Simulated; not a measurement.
# CsCd4As2Cl, a composed functional: a self-consistent calculation at fixed positions

Program: an electronic-structure code (development build), plane waves with its own PAW datasets. The cell is a crystal's, with a point defect. It was generated, and needn't be a real material.

## Input

Lengths are in Å, energies in eV and positions fractional. Keys for the starting density, mixing and convergence are left out.

```yaml
crystal:
  lattice:
    - [4.569374, -0.032937, 0.034877]
    - [-0.032937, 4.579337, -0.018977]
    - [0.083623, -0.045501, 10.87267]
  atoms:
    - { symbol: Cs, position: [0.955611, 0.966548, 0.53659] }
    - { symbol: Cd, position: [0.990011, 0.441731, 0.143609] }
    - { symbol: Cd, position: [0.510644, 0.950371, 0.142854] }
    - { symbol: Cd, position: [0.01075, 0.592542, 0.839788] }
    - { symbol: Cd, position: [0.528697, 0.945978, 0.838052] }
    - { symbol: As, position: [0.543036, 0.422623, 0.307456] }
    - { symbol: Cl, position: [0.563956, 0.488287, 0.685543] }
    - { symbol: As, position: [0.973231, 0.93184, 0.034131] }
kpoints:
  mp_grid: { grid: [3, 3, 1], shift: [0, 0, 0] }
magnetization:
  spin_polarized: false
scf:
  occupations: { method: fermi_dirac, width: 0.0403 }
hamiltonian:
  pseudopotentials: { kind: paw }
  xc: { preset: r2scan0, exx: 0.08 }
basis:
  ecutwfc: 500
```

## Result

The hybrid ran on the mesh above. Its free energy and density were then corrected to a 4×4×2 mesh, by adding the change that an r2SCAN run showed between the two meshes.

- Free energy: -49571.5151 eV per cell, -6196.4394 eV per atom (its zero depends on the PAW datasets)
- Valence electrons: 126
- k-points at the start of the run: 5
- Spin: not polarised

Electrons near each atom are the smooth valence density's integral over a sphere (radii in Å: Cs 1.40, Cd 1.40, As 1.40, Cl 1.28). The spheres may overlap, only waves up to 11 Å⁻¹ are summed, and the values aren't ionic charges.

| Atom | Electrons |
|---|---|
| Cs 1 | 6.69 |
| Cd 2 | 18.79 |
| Cd 3 | 18.82 |
| Cd 4 | 18.72 |
| Cd 5 | 18.73 |
| As 6 | 13.90 |
| Cl 7 | 6.25 |
| As 8 | 14.31 |

Long-wave Fourier components of the smooth valence density, as its integral over the cell times exp(-iG·r), in electrons:

| h k l | d, Å | Re | Im |
|---|---|---|---|
| 0 0 1 | 10.871 | 42.9 | -6.31 |
| 0 0 2 | 5.436 | -19.7 | -6.11 |
| 0 1 0 | 4.579 | 2.42 | 13.8 |
| 1 0 0 | 4.569 | 0.68 | 12.9 |
| 1 0 1 | 4.235 | 14.7 | 6.27 |
| 0 1 -1 | 4.232 | 29.7 | 7.46 |
| 0 1 1 | 4.208 | -3.92 | 18.8 |
| 1 0 -1 | 4.189 | 11.7 | -4.37 |
| 0 0 3 | 3.624 | -37.0 | -10.0 |
| 1 0 2 | 3.524 | 25.2 | -12.0 |
| 0 1 -2 | 3.516 | 29.0 | 11.7 |
| 0 1 2 | 3.488 | 14.9 | -4.61 |
| 1 0 -2 | 3.471 | 22.9 | 8.14 |
| 1 -1 0 | 3.257 | -26.3 | -2.08 |

This state isn't known to be the ground state.
